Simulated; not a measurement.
# NbCu3S4, r2SCAN: a self-consistent calculation at fixed positions

Program: an electronic-structure code (development build), plane waves with its own PAW datasets. The cell is a known structure type with other elements put in, then strained and with its atoms displaced. It was generated, and needn't be a real material.

## Input

Lengths are in Å, energies in eV and positions fractional. Keys for the starting density, mixing and convergence are left out.

```yaml
crystal:
  lattice:
    - [5.568729, 0.020072, -0.028013]
    - [0.020072, 5.547016, 0.027196]
    - [-0.028013, 0.027196, 5.472964]
  atoms:
    - { symbol: Nb, position: [0.998107, 0.999425, 0.011844] }
    - { symbol: Cu, position: [0.493878, 0.007176, 0.987144] }
    - { symbol: Cu, position: [0.014975, 0.481867, 0.003802] }
    - { symbol: Cu, position: [0.969188, 0.010444, 0.471415] }
    - { symbol: S, position: [0.246198, 0.234341, 0.230441] }
    - { symbol: S, position: [0.230674, 0.765164, 0.766083] }
    - { symbol: S, position: [0.759912, 0.766009, 0.245029] }
    - { symbol: S, position: [0.766028, 0.244914, 0.766667] }
kpoints:
  mp_grid: { grid: [3, 3, 4], shift: [0.0, 0.5, 0.0] }
magnetization:
  spin_polarized: false
scf:
  occupations: { method: fermi_dirac }
  lower_state_search: "off"
hamiltonian:
  pseudopotentials: { kind: paw }
  xc: r2scan
basis:
  ecutwfc: 500
```

## Result

- Free energy: -28085.9319 eV per cell, -3510.7415 eV per atom (its zero depends on the PAW datasets)
- Energy extrapolated to zero smearing: -28085.9319 eV per cell
- Valence electrons: 94
- k-points at the start of the run: 19
- Spin: not polarised

Electrons near each atom are the smooth valence density's integral over a sphere (radii in Å: Nb 1.40, Cu 1.40, S 1.32). The spheres may overlap, only waves up to 11 Å⁻¹ are summed, and the values aren't ionic charges.

| Atom | Electrons |
|---|---|
| Nb 1 | 11.93 |
| Cu 2 | 18.73 |
| Cu 3 | 18.77 |
| Cu 4 | 18.81 |
| S 5 | 5.57 |
| S 6 | 5.48 |
| S 7 | 5.55 |
| S 8 | 5.51 |

Long-wave Fourier components of the smooth valence density, as the integral over the cell of the density times exp(-iG·r), in electrons:

| h k l | d, Å | Re | Im |
|---|---|---|---|
| 1 0 0 | 5.568 | 28.8 | 1.16 |
| 0 1 0 | 5.547 | 29.3 | -3.87 |
| 0 0 1 | 5.473 | 29.5 | -2.90 |
| 1 1 0 | 3.944 | -7.48 | 1.96 |
| 1 0 -1 | 3.923 | -7.42 | -0.73 |
| 1 -1 0 | 3.916 | -7.47 | 5.74 |
| 0 1 1 | 3.915 | -7.15 | -3.98 |
| 1 0 1 | 3.883 | -6.23 | -10.0 |
| 0 1 -1 | 3.876 | -6.91 | 0.27 |
| 1 -1 -1 | 3.206 | -37.7 | 13.6 |
| 1 1 -1 | 3.200 | -37.7 | -9.46 |
| 1 1 1 | 3.200 | -36.5 | 5.36 |
| 1 -1 1 | 3.163 | -35.5 | -17.1 |
| 2 0 0 | 2.784 | 38.2 | 4.00 |

This state isn't known to be the ground state.
